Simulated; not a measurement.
# FLiS4Fe, r2SCAN +U: a self-consistent calculation at fixed positions

Program: an electronic-structure code (development build), plane waves with its own PAW datasets. The cell is a known structure type with other elements put in, at an estimated volume. It was generated, and needn't be a real material.

## Input

Lengths are in Å, energies in eV and positions fractional. Keys for the starting density, mixing and convergence are left out.

```yaml
crystal:
  lattice:
    - [0.0, 5.52319318, 0.0]
    - [5.52319318, 0.0, 0.0]
    - [2.76159708, 2.76159708, -4.29014848]
  atoms:
    - { symbol: F, position: [0.75, 0.25, 0.5] }
    - { symbol: Li, position: [0.5, 0.5, 0.0] }
    - { symbol: S, position: [0.412, 0.9223, 0.7304] }
    - { symbol: S, position: [0.0777, 0.1424, 0.2696] }
    - { symbol: S, position: [0.8576, 0.3473, 0.7304] }
    - { symbol: S, position: [0.6527, 0.588, 0.2696] }
    - { symbol: Fe, position: [0.0, 0.0, 0.0], spin: 4.0 }
kpoints:
  mp_grid: { grid: [4, 4, 4], shift: [0.0, 0.0, 0.5] }
magnetization:
  spin_polarized: true
scf:
  occupations: { method: fermi_dirac }
  lower_state_search: "off"
hamiltonian:
  pseudopotentials: { kind: paw }
  xc: r2scan
  hubbard:
    projectors: all-electron-ortho-atomic
    sites: [{ species: Fe, l: d, u_eff: 2.21 }]
basis:
  ecutwfc: 500
```

## Result

- Free energy: -9118.3719 eV per cell, -1302.6246 eV per atom (its zero depends on the PAW datasets)
- Energy extrapolated to zero smearing: -9118.3413 eV per cell
- Valence electrons: 50
- k-points at the start of the run: 12
- Spin: collinear
- Total spin moment of the cell: about 3.9 μB

Electrons near each atom are the smooth valence density's integral over a sphere (radii in Å: F 0.96, Li 1.40, S 1.32, Fe 1.40). The spheres may overlap, only waves up to 11 Å⁻¹ are summed, and the values aren't ionic charges. The spin moments are the program's own, from other spheres that don't overlap.

| Atom | Electrons | Spin moment, μB |
|---|---|---|
| F 1 | 6.72 | -0.05 |
| Li 2 | 3.16 | 0.02 |
| S 3 | 5.26 | 0.03 |
| S 4 | 5.26 | 0.03 |
| S 5 | 5.26 | 0.03 |
| S 6 | 5.26 | 0.03 |
| Fe 7 | 15.63 | 3.44 |

Eigenvalues of the Hubbard occupation matrices (spin up; spin down):

- Fe 7 3d: 0.95 0.98 0.98 0.99 0.99; 0.13 0.21 0.24 0.24 0.54

Long-wave Fourier components of the smooth valence density, as its integral over the cell times exp(-iG·r), in electrons:

| h k l | d, Å | Re | Im |
|---|---|---|---|
| 0 1 0 | 4.644 | 11.5 | -8.53 |
| 0 1 1 | 4.644 | 11.5 | 8.53 |
| 1 0 0 | 4.644 | 11.5 | 8.53 |
| 1 0 1 | 4.644 | 11.5 | -8.53 |
| 0 0 1 | 4.290 | 7.53 | 0.00 |
| 1 1 1 | 3.905 | 8.57 | 0.00 |
| 1 -1 0 | 3.905 | 8.57 | 0.00 |
| 1 1 0 | 2.888 | 17.9 | -9.10 |
| 1 1 2 | 2.888 | 17.9 | 9.10 |
| 1 -1 1 | 2.888 | 17.9 | -9.10 |
| 1 -1 -1 | 2.888 | 17.9 | 9.10 |
| 0 2 1 | 2.762 | 9.39 | 0.00 |
| 2 0 1 | 2.762 | 9.39 | 0.00 |
| 0 1 2 | 2.540 | 8.28 | -3.65 |

This state isn't known to be the ground state.
